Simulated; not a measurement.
# N2Ni2, PBE: a self-consistent calculation at fixed positions

Program: an electronic-structure code (development build), plane waves with its own PAW datasets. The cell is a known structure type with other elements put in, at an estimated volume. It was generated, and needn't be a real material.

## Input

Lengths are in Å, energies in eV and positions fractional. Keys for the starting density, mixing and convergence are left out.

```yaml
crystal:
  lattice:
    - [1.49373044, 2.58721229, 0.0]
    - [-1.49373044, 2.58721229, 0.0]
    - [0.0, 0.0, 4.79475987]
  atoms:
    - { symbol: "N", position: [0.6667, 0.6666, 0.381] }
    - { symbol: "N", position: [0.3334, 0.3333, 0.881] }
    - { symbol: Ni, position: [0.6667, 0.6666, 0.0], spin: 2, spin_axis: [1.0, 0.0, 0.0] }
    - { symbol: Ni, position: [0.3334, 0.3333, 0.5], spin: 2, spin_axis: [1.0, 0.0, 0.0] }
kpoints:
  mp_grid: { grid: [7, 7, 4], shift: [0.0, 0.0, 0.5] }
magnetization:
  noncollinear: true
  spin_orbit: false
  spin_spiral: { q: [0.471, -0.089, 0.247] }
scf:
  occupations: { method: fermi_dirac, width: 0.0249 }
hamiltonian:
  pseudopotentials: { kind: paw }
  xc: pbe
basis:
  ecutwfc: 420
```

## Result

- Free energy: -12445.3181 eV per cell, -3111.3295 eV per atom (its zero depends on the PAW datasets)
- Energy extrapolated to zero smearing: -12445.3149 eV per cell
- Valence electrons: 46
- k-points at the start of the run: 98
- Spin: spinor wavefunctions, with every site's spin moment under 0.01 μB

Electrons near each atom are the smooth valence density's integral over a sphere (radii in Å: N 1.02, Ni 1.38). The spheres may overlap, only waves up to 11 Å⁻¹ are summed, and the values aren't ionic charges.

| Atom | Electrons |
|---|---|
| N 1 | 5.10 |
| N 2 | 5.10 |
| Ni 3 | 18.99 |
| Ni 4 | 18.99 |

Long-wave Fourier components of the smooth valence density, as its integral over the cell times exp(-iG·r), in electrons:

| h k l | d, Å | Re | Im |
|---|---|---|---|
| 0 1 0 | 2.587 | -15.4 | 0.00 |
| 1 0 0 | 2.587 | -15.4 | 0.00 |
| 1 1 0 | 2.587 | -15.4 | 0.00 |
| 0 0 2 | 2.397 | 24.3 | 5.39 |
| 0 1 1 | 2.277 | 2.96 | 16.8 |
| 0 1 -1 | 2.277 | -2.97 | 16.8 |
| 1 0 1 | 2.277 | 2.97 | 16.8 |
| 1 0 -1 | 2.277 | -2.96 | 16.8 |
| 1 1 1 | 2.277 | -2.97 | -16.8 |
| 1 1 -1 | 2.277 | 2.97 | -16.8 |
| 0 1 2 | 1.758 | -9.44 | -1.56 |
| 0 1 -2 | 1.758 | -9.44 | 1.55 |
| 1 0 2 | 1.758 | -9.44 | -1.55 |
| 1 0 -2 | 1.758 | -9.43 | 1.56 |

This state isn't known to be the ground state.
